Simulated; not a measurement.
# Ba4As4Mn2, r2SCAN: a self-consistent calculation at fixed positions

Program: an electronic-structure code (development build), plane waves with its own PAW datasets. The cell is a known structure type with other elements put in, then strained and with its atoms displaced. It was generated, and needn't be a real material.

## Input

Lengths are in Å, energies in eV and positions fractional. Keys for the starting density, mixing and convergence are left out.

```yaml
crystal:
  lattice:
    - [-0.028435, -0.039443, 6.20746]
    - [6.44521, -3.316078, 3.095344]
    - [6.538722, 3.442855, -3.153591]
  atoms:
    - { symbol: Ba, position: [0.287244, 0.080732, 0.63609] }
    - { symbol: Ba, position: [0.682052, 0.942139, 0.322352] }
    - { symbol: Ba, position: [0.191642, 0.666401, 0.061078] }
    - { symbol: Ba, position: [0.841579, 0.310273, 0.965094] }
    - { symbol: As, position: [0.288258, 0.824963, 0.404254] }
    - { symbol: As, position: [0.699234, 0.195586, 0.585877] }
    - { symbol: As, position: [0.216283, 0.388614, 0.818238] }
    - { symbol: As, position: [0.798149, 0.592361, 0.204537] }
    - { symbol: Mn, position: [0.244465, 0.499789, 0.502792] }
    - { symbol: Mn, position: [0.743782, 0.499164, 0.498968] }
kpoints:
  mp_grid: { grid: [4, 3, 3], shift: [0.0, 0.0, 0.5] }
magnetization:
  spin_polarized: false
scf:
  occupations: { method: cold, width: 0.0124 }
  lower_state_search: "off"
hamiltonian:
  pseudopotentials: { kind: paw }
  xc: r2scan
basis:
  ecutwfc: 500
```

## Result

- Free energy: -51129.8354 eV per cell, -5112.9835 eV per atom (its zero depends on the PAW datasets)
- Energy extrapolated to zero smearing: -51129.8353 eV per cell
- Valence electrons: 130
- k-points at the start of the run: 19
- Spin: not polarised

Electrons near each atom are the smooth valence density's integral over a sphere (radii in Å: Ba 1.40, As 1.40, Mn 1.40). The spheres may overlap, only waves up to 11 Å⁻¹ are summed, and the values aren't ionic charges.

| Atom | Electrons |
|---|---|
| Ba 1 | 7.49 |
| Ba 2 | 7.47 |
| Ba 3 | 7.43 |
| Ba 4 | 7.43 |
| As 5 | 14.23 |
| As 6 | 14.24 |
| As 7 | 14.22 |
| As 8 | 14.28 |
| Mn 9 | 14.57 |
| Mn 10 | 14.61 |

Long-wave Fourier components of the smooth valence density, as its integral over the cell times exp(-iG·r), in electrons:

| h k l | d, Å | Re | Im |
|---|---|---|---|
| 0 1 1 | 6.491 | 35.2 | -0.43 |
| 0 0 1 | 6.014 | -34.6 | -3.44 |
| 0 1 0 | 5.920 | -31.2 | -3.47 |
| 1 0 -1 | 5.619 | -0.80 | -0.33 |
| 1 1 0 | 5.580 | -1.38 | -1.32 |
| 1 1 -1 | 4.587 | 1.70 | 1.64 |
| 1 0 0 | 4.531 | 0.90 | -1.55 |
| 1 0 -2 | 3.782 | -23.3 | -2.41 |
| 1 1 1 | 3.727 | -25.9 | 1.56 |
| 1 2 0 | 3.712 | 24.9 | -0.09 |
| 1 -1 -1 | 3.704 | 26.5 | 1.29 |
| 0 1 2 | 3.670 | -21.1 | -3.22 |
| 0 2 1 | 3.606 | -24.0 | -3.65 |
| 1 -1 -2 | 3.565 | -4.56 | -0.86 |

This state isn't known to be the ground state.
